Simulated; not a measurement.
# S4Li2Nb2, PBE: a self-consistent calculation at fixed positions

Program: an electronic-structure code (development build), plane waves with its own PAW datasets. The cell is strained, with displaced atoms. It was generated, and needn't be a real material.

## Input

Lengths are in Å, energies in eV and positions fractional. Keys for the starting density, mixing and convergence are left out.

```yaml
crystal:
  lattice:
    - [1.685143, 2.859408, -0.017109]
    - [-1.632574, 2.829057, -0.046401]
    - [0.11344, -0.142003, 13.061025]
  atoms:
    - { symbol: S, position: [0.316753, 0.319691, 0.128564] }
    - { symbol: S, position: [0.672061, 0.679217, 0.628652] }
    - { symbol: S, position: [0.356727, 0.285358, 0.362217] }
    - { symbol: S, position: [0.667897, 0.6586, 0.873989] }
    - { symbol: Li, position: [0.943632, 0.042592, 0.005685] }
    - { symbol: Li, position: [0.021899, 0.99735, 0.497597] }
    - { symbol: Nb, position: [0.96445, 0.005024, 0.247881] }
    - { symbol: Nb, position: [0.01194, 0.016995, 0.746745] }
kpoints:
  mp_grid: { grid: [6, 6, 2], shift: [0.5, 0.0, 0.5] }
magnetization:
  spin_polarized: false
scf:
  occupations: { method: fermi_dirac }
  lower_state_search: "off"
hamiltonian:
  pseudopotentials: { kind: paw }
  xc: pbe
basis:
  ecutwfc: 420
```

## Result

- Free energy: -13132.3506 eV per cell, -1641.5438 eV per atom (its zero depends on the PAW datasets)
- Energy extrapolated to zero smearing: -13132.3501 eV per cell
- Valence electrons: 56
- k-points at the start of the run: 36
- Spin: not polarised

Electrons near each atom are the smooth valence density's integral over a sphere (radii in Å: S 1.32, Li 1.40, Nb 1.40). The spheres may overlap, only waves up to 11 Å⁻¹ are summed, and the values aren't ionic charges.

| Atom | Electrons |
|---|---|
| S 1 | 5.61 |
| S 2 | 5.61 |
| S 3 | 5.66 |
| S 4 | 5.51 |
| Li 5 | 2.93 |
| Li 6 | 2.80 |
| Nb 7 | 11.68 |
| Nb 8 | 11.52 |

Long-wave Fourier components of the smooth valence density, as the integral over the cell of the density times exp(-iG·r), in electrons:

| h k l | d, Å | Re | Im |
|---|---|---|---|
| 0 0 1 | 13.057 | 0.23 | -0.43 |
| 0 0 2 | 6.529 | -18.4 | -0.91 |
| 0 0 3 | 4.352 | 0.76 | 0.41 |
| 0 0 4 | 3.264 | 6.67 | 0.35 |
| 1 0 0 | 2.889 | 11.4 | 1.46 |
| 1 1 0 | 2.843 | 10.5 | -0.35 |
| 0 1 0 | 2.842 | 12.4 | -1.69 |
| 1 0 1 | 2.823 | -3.93 | 0.84 |
| 1 0 -1 | 2.818 | 4.12 | 0.39 |
| 0 1 -1 | 2.792 | 5.01 | 0.12 |
| 1 1 -1 | 2.791 | -7.67 | -0.05 |
| 1 1 1 | 2.765 | 7.64 | 0.65 |
| 0 1 1 | 2.762 | -6.16 | -1.23 |
| 1 0 2 | 2.646 | -7.98 | -1.19 |

This state isn't known to be the ground state.
